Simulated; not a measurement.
# O2Na5S, PBE: a self-consistent calculation at fixed positions

Program: an electronic-structure code (development build), plane waves with its own PAW datasets. The cell is a crystal's, with a point defect. It was generated, and needn't be a real material.

## Input

Lengths are in Å, energies in eV and positions fractional. Keys for the starting density, mixing and convergence are left out.

```yaml
crystal:
  lattice:
    - [4.614468, -0.011351, 0.003305]
    - [-0.011351, 4.586561, 0.042276]
    - [0.005872, 0.075118, 8.265605]
  atoms:
    - { symbol: O, position: [0.009794, 0.003621, 0.246641] }
    - { symbol: O, position: [0.008691, 0.985117, 0.789293] }
    - { symbol: Na, position: [0.015412, 0.469789, 0.244156] }
    - { symbol: Na, position: [0.433116, 0.996807, 0.245003] }
    - { symbol: Na, position: [0.014082, 0.487355, 0.734704] }
    - { symbol: Na, position: [0.533793, 0.997509, 0.748843] }
    - { symbol: S, position: [0.500626, 0.486931, 0.499148] }
    - { symbol: Na, position: [0.996323, 0.010695, 0.493549] }
kpoints:
  mp_grid: { grid: [4, 4, 2], shift: [0.0, 0.5, 0.0] }
magnetization:
  spin_polarized: false
scf:
  occupations: { method: fermi_dirac }
  lower_state_search: "off"
hamiltonian:
  pseudopotentials: { kind: paw }
  xc: pbe
basis:
  ecutwfc: 420
```

## Result

- Free energy: -9470.9279 eV per cell, -1183.8660 eV per atom (its zero depends on the PAW datasets)
- Energy extrapolated to zero smearing: -9470.8005 eV per cell
- Valence electrons: 63
- k-points at the start of the run: 16
- Spin: not polarised

Electrons near each atom are the smooth valence density's integral over a sphere (radii in Å: O 0.95, Na 1.40, S 1.32). The spheres may overlap, only waves up to 11 Å⁻¹ are summed, and the values aren't ionic charges.

| Atom | Electrons |
|---|---|
| O 1 | 5.56 |
| O 2 | 5.48 |
| Na 3 | 8.40 |
| Na 4 | 8.56 |
| Na 5 | 8.35 |
| Na 6 | 8.35 |
| S 7 | 5.18 |
| Na 8 | 8.50 |

Long-wave Fourier components of the smooth valence density, as its integral over the cell times exp(-iG·r), in electrons:

| h k l | d, Å | Re | Im |
|---|---|---|---|
| 0 0 1 | 8.265 | -12.8 | -0.58 |
| 1 0 0 | 4.614 | 15.3 | -3.37 |
| 0 1 0 | 4.586 | 14.7 | -2.24 |
| 0 0 2 | 4.132 | -28.3 | 0.48 |
| 0 1 1 | 4.042 | -2.61 | 0.39 |
| 1 0 1 | 4.032 | -7.04 | -1.31 |
| 1 0 -1 | 4.026 | 2.23 | 0.66 |
| 0 1 -1 | 3.979 | 0.15 | 1.54 |
| 1 -1 0 | 3.261 | -6.86 | 1.43 |
| 1 1 0 | 3.245 | -7.11 | -2.44 |
| 0 1 2 | 3.098 | -5.49 | 4.36 |
| 1 0 2 | 3.081 | -5.57 | 4.46 |
| 1 0 -2 | 3.076 | -5.15 | 2.02 |
| 1 -1 -1 | 3.046 | -5.04 | 0.35 |

This state isn't known to be the ground state.
